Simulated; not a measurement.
# SrGe2Au2, a composed functional: a self-consistent calculation at fixed positions

Program: an electronic-structure code (development build), plane waves with its own PAW datasets. The cell is strained, with displaced atoms. It was generated, and needn't be a real material.

## Input

Lengths are in Å, energies in eV and positions fractional. Keys for the starting density, mixing and convergence are left out.

```yaml
crystal:
  lattice:
    - [0.008142, 4.498574, -0.010414]
    - [4.409276, 0.008142, 0.010593]
    - [2.196555, 2.265307, -5.144932]
  atoms:
    - { symbol: Sr, position: [0.943496, 0.055585, 0.984271] }
    - { symbol: Ge, position: [0.395239, 0.426316, 0.237625] }
    - { symbol: Ge, position: [0.606224, 0.683558, 0.734027] }
    - { symbol: Au, position: [0.74991, 0.31421, 0.478441] }
    - { symbol: Au, position: [0.26814, 0.657061, 0.48881] }
kpoints:
  mp_grid: { grid: [5, 5, 4], shift: [0.0, 0.5, 0.0] }
magnetization:
  spin_polarized: false
scf:
  occupations: { method: gaussian, width: 0.0231 }
  lower_state_search: "off"
hamiltonian:
  pseudopotentials: { kind: paw }
  xc: { exchange: r2scan, correlation: pbesol }
basis:
  ecutwfc: 500
```

## Result

- Free energy: -38533.2071 eV per cell, -7706.6414 eV per atom (its zero depends on the PAW datasets)
- Energy extrapolated to zero smearing: -38533.2068 eV per cell
- Valence electrons: 76
- k-points at the start of the run: 51
- Spin: not polarised

Electrons near each atom are the smooth valence density's integral over a sphere (radii in Å: Sr 1.40, Ge 1.40, Au 1.40). The spheres may overlap, only waves up to 11 Å⁻¹ are summed, and the values aren't ionic charges.

| Atom | Electrons |
|---|---|
| Sr 1 | 8.10 |
| Ge 2 | 13.88 |
| Ge 3 | 13.15 |
| Au 4 | 18.15 |
| Au 5 | 18.44 |

Long-wave Fourier components of the smooth valence density, as its integral over the cell times exp(-iG·r), in electrons:

| h k l | d, Å | Re | Im |
|---|---|---|---|
| 0 0 1 | 5.145 | -24.7 | -2.59 |
| 1 0 1 | 4.129 | -5.41 | 1.71 |
| 1 0 0 | 4.115 | -13.6 | 2.41 |
| 0 1 0 | 4.060 | -22.4 | 1.83 |
| 0 1 1 | 4.046 | 3.06 | 4.99 |
| 1 1 1 | 3.155 | 1.64 | -7.70 |
| 1 -1 0 | 3.143 | 1.63 | 12.8 |
| 1 0 2 | 2.734 | 15.3 | 4.29 |
| 1 0 -1 | 2.721 | 15.8 | -0.13 |
| 0 1 -1 | 2.714 | 26.4 | -7.46 |
| 0 1 2 | 2.701 | 8.10 | -5.35 |
| 1 -1 1 | 2.690 | 17.8 | 0.89 |
| 1 1 0 | 2.690 | 24.8 | 0.07 |
| 1 1 2 | 2.689 | 20.9 | 5.92 |

This state isn't known to be the ground state.
